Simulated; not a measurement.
# Ga2Ge2Li2, ωPBEh: a self-consistent calculation at fixed positions

Program: an electronic-structure code (development build), plane waves with its own PAW datasets. The cell is strained, with displaced atoms. It was generated, and needn't be a real material.

## Input

Lengths are in Å, energies in eV and positions fractional. Keys for the starting density, mixing and convergence are left out.

```yaml
crystal:
  lattice:
    - [4.047218, -0.036954, 0.03248]
    - [-2.055612, 3.679913, 0.070099]
    - [0.05277, 0.161972, 7.038213]
  atoms:
    - { symbol: Ga, position: [0.204734, 0.628045, 0.079938] }
    - { symbol: Ga, position: [0.692767, 0.337691, 0.534279] }
    - { symbol: Ge, position: [0.300966, 0.634994, 0.476875] }
    - { symbol: Ge, position: [0.575142, 0.258731, 0.967463] }
    - { symbol: Li, position: [0.921254, 0.016685, 0.260195] }
    - { symbol: Li, position: [0.004881, 0.962528, 0.738567] }
kpoints:
  mp_grid: { grid: [3, 3, 2], shift: [0, 0, 0] }
magnetization:
  spin_polarized: false
scf:
  occupations: { method: fermi_dirac }
hamiltonian:
  pseudopotentials: { kind: paw }
  xc: wpbeh
basis:
  ecutwfc: 420
```

## Result

The hybrid ran on the mesh above. Its free energy and density were then corrected to a 5×5×3 mesh, by adding the change that a PBE run showed between the two meshes.

- Free energy: -16568.7996 eV per cell, -2761.4666 eV per atom (its zero depends on the PAW datasets)
- Valence electrons: 60
- k-points at the start of the run: 10
- Spin: not polarised

Electrons near each atom are the smooth valence density's integral over a sphere (radii in Å: Ga 1.40, Ge 1.40, Li 1.40). The spheres may overlap, only waves up to 11 Å⁻¹ are summed, and the values aren't ionic charges.

| Atom | Electrons |
|---|---|
| Ga 1 | 12.12 |
| Ga 2 | 12.30 |
| Ge 3 | 13.24 |
| Ge 4 | 13.01 |
| Li 5 | 2.75 |
| Li 6 | 2.64 |

Long-wave Fourier components of the smooth valence density, as the integral over the cell of the density times exp(-iG·r), in electrons:

| h k l | d, Å | Re | Im |
|---|---|---|---|
| 0 0 1 | 7.032 | -1.63 | -2.46 |
| 0 1 0 | 3.658 | -15.9 | -3.78 |
| 1 -1 0 | 3.569 | -20.9 | -3.13 |
| 0 0 2 | 3.516 | 30.0 | -5.24 |
| 1 0 0 | 3.514 | -9.74 | -4.62 |
| 0 1 1 | 3.309 | 12.6 | -0.73 |
| 1 -1 -1 | 3.193 | -9.28 | -9.50 |
| 1 0 1 | 3.190 | -7.89 | -5.74 |
| 0 1 -1 | 3.185 | -2.59 | -6.46 |
| 1 -1 1 | 3.171 | 7.55 | -3.60 |
| 1 0 -1 | 3.098 | 7.11 | 0.48 |
| 0 1 2 | 2.596 | -12.6 | -0.35 |
| 1 0 2 | 2.532 | -16.9 | -6.94 |
| 1 -1 -2 | 2.515 | -20.1 | -9.93 |

This state isn't known to be the ground state.
